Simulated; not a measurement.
# F4P2N2, PBE: a self-consistent calculation at fixed positions

Program: an electronic-structure code (development build), plane waves with its own PAW datasets. The cell matches entry 4344111 of the Crystallography Open Database, at 1.002 times its volume per atom.

## Input

Lengths are in Å, energies in eV and positions fractional. Keys for the starting density, mixing and convergence are left out.

```yaml
crystal:
  lattice:
    - [4.348514, 2.692176, 0.0]
    - [4.348514, -2.692176, 0.0]
    - [0.0, 0.0, -4.86393]
  atoms:
    - { symbol: F, position: [0.424, 0.826, 0.932] }
    - { symbol: F, position: [0.576, 0.174, 0.432] }
    - { symbol: F, position: [0.174, 0.576, 0.932] }
    - { symbol: F, position: [0.826, 0.424, 0.432] }
    - { symbol: P, position: [0.129, 0.871, 0.0] }
    - { symbol: P, position: [0.871, 0.129, 0.5] }
    - { symbol: "N", position: [0.915, 0.085, 0.797] }
    - { symbol: "N", position: [0.085, 0.915, 0.297] }
kpoints:
  mp_grid: { grid: [4, 4, 4], shift: [0.0, 0.0, 0.5] }
magnetization:
  spin_polarized: false
scf:
  occupations: { method: fermi_dirac }
  lower_state_search: "off"
hamiltonian:
  pseudopotentials: { kind: paw }
  xc: pbe
basis:
  ecutwfc: 420
```

## Result

- Free energy: -5513.9273 eV per cell, -689.2409 eV per atom (its zero depends on the PAW datasets)
- Energy extrapolated to zero smearing: -5513.9273 eV per cell
- Valence electrons: 48
- k-points at the start of the run: 14
- Spin: not polarised

Electrons near each atom are the smooth valence density's integral over a sphere (radii in Å: F 0.96, P 1.39, N 1.02). The spheres may overlap, only waves up to 11 Å⁻¹ are summed, and the values aren't ionic charges.

| Atom | Electrons |
|---|---|
| F 1 | 6.93 |
| F 2 | 6.93 |
| F 3 | 6.93 |
| F 4 | 6.93 |
| P 5 | 11.21 |
| P 6 | 11.21 |
| N 7 | 5.68 |
| N 8 | 5.68 |

Long-wave Fourier components of the smooth valence density, as its integral over the cell times exp(-iG·r), in electrons:

| h k l | d, Å | Re | Im |
|---|---|---|---|
| 0 1 0 | 4.578 | 6.17 | 0.00 |
| 1 0 0 | 4.578 | 6.17 | 0.00 |
| 1 1 0 | 4.348 | 14.1 | 0.00 |
| 0 1 1 | 3.334 | -2.57 | 15.5 |
| 0 1 -1 | 3.334 | 2.57 | 15.5 |
| 1 0 1 | 3.334 | 2.57 | -15.5 |
| 1 0 -1 | 3.334 | -2.57 | -15.5 |
| 1 -1 0 | 2.692 | -13.6 | 0.00 |
| 1 2 0 | 2.553 | 11.1 | 0.00 |
| 2 1 0 | 2.553 | 11.1 | 0.00 |
| 0 0 2 | 2.432 | 9.24 | 17.6 |
| 1 -1 1 | 2.355 | -9.16 | 9.54 |
| 1 -1 -1 | 2.355 | 9.16 | 9.54 |
| 0 2 0 | 2.289 | 2.72 | 0.00 |

This state isn't known to be the ground state.
